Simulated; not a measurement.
# VSe6BrP2, PBE: a self-consistent calculation at fixed positions

Program: an electronic-structure code (development build), plane waves with its own PAW datasets. The cell is a known structure type with other elements put in, then strained and with its atoms displaced. It was generated, and needn't be a real material.

## Input

Lengths are in Å, energies in eV and positions fractional. Keys for the starting density, mixing and convergence are left out.

```yaml
crystal:
  lattice:
    - [6.563174, 0.038246, -0.003586]
    - [3.248347, -5.539928, 0.048953]
    - [2.095251, 0.073739, -6.709299]
  atoms:
    - { symbol: V, position: [0.334151, 0.318645, 0.989977] }
    - { symbol: Se, position: [0.376459, 0.671677, 0.779205] }
    - { symbol: Se, position: [0.977623, 0.646808, 0.270632] }
    - { symbol: Br, position: [0.687237, 0.655796, 0.006021] }
    - { symbol: Se, position: [0.737393, 0.0674, 0.785043] }
    - { symbol: Se, position: [0.200538, 0.060337, 0.234261] }
    - { symbol: P, position: [0.077501, 0.993173, 0.822208] }
    - { symbol: P, position: [0.957505, 0.97509, 0.142143] }
    - { symbol: Se, position: [0.53514, 0.337672, 0.258777] }
    - { symbol: Se, position: [0.118196, 0.284429, 0.724944] }
kpoints:
  mp_grid: { grid: [4, 3, 3], shift: [0.0, 0.5, 0.5] }
magnetization:
  spin_polarized: false
scf:
  occupations: { method: gaussian, width: 0.1692 }
  lower_state_search: "off"
hamiltonian:
  pseudopotentials: { kind: paw }
  xc: pbe
basis:
  ecutwfc: 420
```

## Result

- Free energy: -40019.7020 eV per cell, -4001.9702 eV per atom (its zero depends on the PAW datasets)
- Energy extrapolated to zero smearing: -40019.6482 eV per cell
- Valence electrons: 126
- k-points at the start of the run: 19
- Spin: not polarised

Electrons near each atom are the smooth valence density's integral over a sphere (radii in Å: V 1.40, Se 1.40, Br 1.40, P 1.39). The spheres may overlap, only waves up to 11 Å⁻¹ are summed, and the values aren't ionic charges.

| Atom | Electrons |
|---|---|
| V 1 | 12.05 |
| Se 2 | 15.30 |
| Se 3 | 15.08 |
| Br 4 | 6.03 |
| Se 5 | 15.21 |
| Se 6 | 15.09 |
| P 7 | 5.90 |
| P 8 | 5.05 |
| Se 9 | 14.78 |
| Se 10 | 15.24 |

Long-wave Fourier components of the smooth valence density, as its integral over the cell times exp(-iG·r), in electrons:

| h k l | d, Å | Re | Im |
|---|---|---|---|
| 0 0 1 | 6.707 | 24.0 | 0.41 |
| 0 1 0 | 5.558 | -0.09 | -17.9 |
| 1 0 0 | 5.471 | 2.58 | -18.9 |
| 1 1 0 | 5.444 | 2.66 | 11.3 |
| 1 0 1 | 4.942 | -8.20 | -8.77 |
| 1 1 1 | 4.865 | 6.56 | 12.2 |
| 0 1 -1 | 4.319 | -1.11 | -8.94 |
| 0 1 1 | 4.242 | 2.62 | 2.11 |
| 1 1 -1 | 3.788 | -5.65 | -1.84 |
| 1 0 -1 | 3.770 | -7.25 | 0.85 |
| 0 0 2 | 3.354 | -55.7 | 7.86 |
| 1 0 2 | 3.280 | -14.9 | 1.38 |
| 1 1 2 | 3.241 | -22.3 | 6.40 |
| 2 1 1 | 3.232 | 12.4 | -3.31 |

This state isn't known to be the ground state.
